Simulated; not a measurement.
# As2O6La6B2, r2SCAN: a self-consistent calculation at fixed positions

Program: an electronic-structure code (development build), plane waves with its own PAW datasets. The cell is a known structure type with other elements put in, at an estimated volume. It was generated, and needn't be a real material.

## Input

Lengths are in Å, energies in eV and positions fractional. Keys for the starting density, mixing and convergence are left out.

```yaml
crystal:
  lattice:
    - [5.277276, 0.0, 0.0]
    - [-2.638638, 4.570256, 0.0]
    - [0.0, 0.0, 12.988895]
  atoms:
    - { symbol: As, position: [0.0, 0.0, 0.0] }
    - { symbol: As, position: [0.0, 0.0, 0.5] }
    - { symbol: O, position: [0.5225, 0.045, 0.25] }
    - { symbol: O, position: [0.4775, 0.5225, 0.75] }
    - { symbol: O, position: [0.955, 0.4775, 0.25] }
    - { symbol: O, position: [0.4775, 0.955, 0.75] }
    - { symbol: O, position: [0.5225, 0.4775, 0.25] }
    - { symbol: O, position: [0.045, 0.5225, 0.75] }
    - { symbol: La, position: [0.33333, 0.66667, 0.09945] }
    - { symbol: La, position: [0.66666, 0.33333, 0.59945] }
    - { symbol: La, position: [0.33333, 0.66667, 0.40055] }
    - { symbol: La, position: [0.66667, 0.33334, 0.90055] }
    - { symbol: B, position: [0.33333, 0.66667, 0.75] }
    - { symbol: B, position: [0.66666, 0.33333, 0.25] }
    - { symbol: La, position: [0.0, 0.0, 0.25] }
    - { symbol: La, position: [0.0, 0.0, 0.75] }
kpoints:
  mp_grid: { grid: [4, 4, 2], shift: [0.0, 0.0, 0.0] }
magnetization:
  spin_polarized: false
scf:
  occupations: { method: fermi_dirac }
  lower_state_search: "off"
hamiltonian:
  pseudopotentials: { kind: paw }
  xc: r2scan
basis:
  ecutwfc: 500
```

## Result

- Free energy: -51064.7992 eV per cell, -3191.5499 eV per atom (its zero depends on the PAW datasets)
- Energy extrapolated to zero smearing: -51064.6946 eV per cell
- Valence electrons: 138
- k-points at the start of the run: 8
- Spin: not polarised

Electrons near each atom are the smooth valence density's integral over a sphere (radii in Å: As 1.40, O 0.95, La 1.40, B 1.15). The spheres may overlap, only waves up to 11 Å⁻¹ are summed, and the values aren't ionic charges.

| Atom | Electrons |
|---|---|
| As 1 | 14.06 |
| As 2 | 14.06 |
| O 3 | 5.97 |
| O 4 | 5.97 |
| O 5 | 5.97 |
| O 6 | 5.97 |
| O 7 | 5.97 |
| O 8 | 5.97 |
| La 9 | 8.19 |
| La 10 | 8.19 |
| La 11 | 8.19 |
| La 12 | 8.19 |
| B 13 | 6.18 |
| B 14 | 6.18 |
| La 15 | 8.24 |
| La 16 | 8.24 |

Long-wave Fourier components of the smooth valence density, as its integral over the cell times exp(-iG·r), in electrons:

| h k l | d, Å | Re | Im |
|---|---|---|---|
| 0 0 2 | 6.494 | -17.5 | 0.00 |
| 1 0 0 | 4.570 | 12.4 | 0.00 |
| 1 -1 0 | 4.570 | 12.4 | 0.00 |
| 0 1 0 | 4.570 | 12.4 | 0.00 |
| 1 0 1 | 4.311 | -3.77 | 0.00 |
| 1 0 -1 | 4.311 | 3.77 | 0.00 |
| 1 -1 1 | 4.311 | 3.77 | 0.00 |
| 1 -1 -1 | 4.311 | -3.77 | 0.00 |
| 0 1 1 | 4.311 | 3.77 | 0.00 |
| 0 1 -1 | 4.311 | -3.77 | 0.00 |
| 1 0 2 | 3.738 | 20.5 | 0.00 |
| 1 0 -2 | 3.738 | 20.5 | 0.00 |
| 1 -1 2 | 3.738 | 20.5 | 0.00 |
| 1 -1 -2 | 3.738 | 20.5 | 0.00 |

This state isn't known to be the ground state.
